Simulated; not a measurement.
# O2LiFe, revPBE0: a self-consistent calculation at fixed positions

Program: an electronic-structure code (development build), plane waves with its own PAW datasets. The cell is a known structure type with other elements put in, at an estimated volume. It was generated, and needn't be a real material.

## Input

Lengths are in Å, energies in eV and positions fractional. Keys for the starting density, mixing and convergence are left out.

```yaml
crystal:
  lattice:
    - [2.928449, 0.0, 0.0]
    - [-1.464224, 2.536111, 0.0]
    - [0.0, -1.690737, 4.855885]
  atoms:
    - { symbol: O, position: [0.2416, 0.4832, 0.7248] }
    - { symbol: O, position: [0.7584, 0.5168, 0.2752] }
    - { symbol: Li, position: [0.0, 0.0, 0.0] }
    - { symbol: Fe, position: [0.5, 0.0, 0.5], spin: 4.0 }
kpoints:
  mp_grid: { grid: [7, 7, 4], shift: [0, 0, 0] }
magnetization:
  spin_polarized: true
scf:
  occupations: { method: fermi_dirac }
hamiltonian:
  pseudopotentials: { kind: paw }
  xc: revpbe0
basis:
  ecutwfc: 420
```

## Result

- Free energy: -5826.0157 eV per cell, -1456.5039 eV per atom (its zero depends on the PAW datasets)
- Energy extrapolated to zero smearing: -5826.0157 eV per cell
- Valence electrons: 31
- k-points at the start of the run: 60
- Spin: collinear
- Total spin moment of the cell: about 5.0 μB

Electrons near each atom are the smooth valence density's integral over a sphere (radii in Å: O 0.95, Li 1.40, Fe 1.40). The spheres may overlap, only waves up to 11 Å⁻¹ are summed, and the values aren't ionic charges. The spin moments are the program's own, from other spheres that don't overlap.

| Atom | Electrons | Spin moment, μB |
|---|---|---|
| O 1 | 5.79 | 0.33 |
| O 2 | 5.79 | 0.33 |
| Li 3 | 3.21 | 0.01 |
| Fe 4 | 15.94 | 4.03 |

Long-wave Fourier components of the smooth valence density, as its integral over the cell times exp(-iG·r), in electrons:

| h k l | d, Å | Re | Im |
|---|---|---|---|
| 0 0 1 | 4.856 | -12.9 | 0.00 |
| 0 1 -1 | 2.498 | -7.84 | 0.00 |
| 1 -1 0 | 2.498 | -7.84 | 0.00 |
| 1 0 0 | 2.498 | -7.84 | 0.00 |
| 0 0 2 | 2.428 | 4.16 | 0.00 |
| 0 1 0 | 2.395 | 3.78 | 0.00 |
| 1 0 -1 | 2.395 | 3.78 | 0.00 |
| 1 -1 1 | 2.395 | 3.78 | 0.00 |
| 0 1 -2 | 2.081 | 16.5 | 0.00 |
| 1 -1 -1 | 2.081 | 16.5 | 0.00 |
| 1 0 1 | 2.081 | 16.5 | 0.00 |
| 0 1 1 | 1.913 | -5.04 | 0.00 |
| 1 0 -2 | 1.913 | -5.04 | 0.00 |
| 1 -1 2 | 1.913 | -5.04 | 0.00 |

This state isn't known to be the ground state. A hybrid can settle in a wrong state on a partly filled d or f shell, so these values are doubtful.
